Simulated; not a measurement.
# Sb3AgBr4, a composed functional: a self-consistent calculation at fixed positions

Program: an electronic-structure code (development build), plane waves with its own PAW datasets. The cell is a crystal's, with a point defect. It was generated, and needn't be a real material.

## Input

Lengths are in Å, energies in eV and positions fractional. Keys for the starting density, mixing and convergence are left out.

```yaml
crystal:
  lattice:
    - [9.059156, 0.370778, -0.043435]
    - [2.007282, -5.976603, 0.044015]
    - [0.023032, 0.041897, -4.766294]
  atoms:
    - { symbol: Sb, position: [0.197261, 0.219644, 0.758472] }
    - { symbol: Ag, position: [0.67021, 0.237186, 0.735805] }
    - { symbol: Sb, position: [0.29849, 0.743859, 0.260596] }
    - { symbol: Sb, position: [0.809755, 0.772089, 0.248898] }
    - { symbol: Br, position: [0.057959, 0.652571, 0.774342] }
    - { symbol: Br, position: [0.572983, 0.664582, 0.793707] }
    - { symbol: Br, position: [0.406604, 0.364417, 0.322961] }
    - { symbol: Br, position: [0.920104, 0.351118, 0.249119] }
kpoints:
  mp_grid: { grid: [2, 3, 4], shift: [0.5, 0.0, 0.0] }
magnetization:
  spin_polarized: false
scf:
  occupations: { method: fermi_dirac, width: 0.0593 }
  lower_state_search: "off"
hamiltonian:
  pseudopotentials: { kind: paw }
  xc: { exchange: r2scan, correlation: pbesol }
total_charge: 2
basis:
  ecutwfc: 500
```

## Result

- Free energy: -38342.5836 eV per cell, -4792.8229 eV per atom (its zero depends on the PAW datasets)
- Energy extrapolated to zero smearing: -38342.5530 eV per cell
- Valence electrons: 90
- k-points at the start of the run: 12
- Spin: not polarised

Electrons near each atom are the smooth valence density's integral over a sphere (radii in Å: Sb 1.40, Ag 1.40, Br 1.40). The spheres may overlap, only waves up to 11 Å⁻¹ are summed, and the values aren't ionic charges.

| Atom | Electrons |
|---|---|
| Sb 1 | 12.65 |
| Ag 2 | 17.72 |
| Sb 3 | 12.79 |
| Sb 4 | 12.64 |
| Br 5 | 5.98 |
| Br 6 | 5.95 |
| Br 7 | 6.13 |
| Br 8 | 5.99 |

Long-wave Fourier components of the smooth valence density, as its integral over the cell times exp(-iG·r), in electrons:

| h k l | d, Å | Re | Im |
|---|---|---|---|
| 1 0 0 | 8.705 | -2.71 | 2.47 |
| 0 1 0 | 6.053 | -8.12 | -3.41 |
| 1 1 0 | 5.785 | 3.44 | 5.47 |
| 0 0 1 | 4.766 | -1.53 | 4.59 |
| 1 -1 0 | 4.424 | -2.30 | -2.98 |
| 2 0 0 | 4.353 | -24.0 | -4.54 |
| 1 0 1 | 4.206 | -1.41 | -4.45 |
| 1 0 -1 | 4.155 | 5.83 | 5.19 |
| 2 1 0 | 4.122 | -30.1 | -1.27 |
| 0 1 -1 | 3.776 | -32.2 | 0.30 |
| 0 1 1 | 3.713 | 32.5 | 5.27 |
| 1 1 -1 | 3.691 | -1.70 | -4.48 |
| 1 1 1 | 3.666 | -3.43 | -1.19 |
| 1 -1 1 | 3.275 | 6.93 | -2.23 |

This state isn't known to be the ground state.
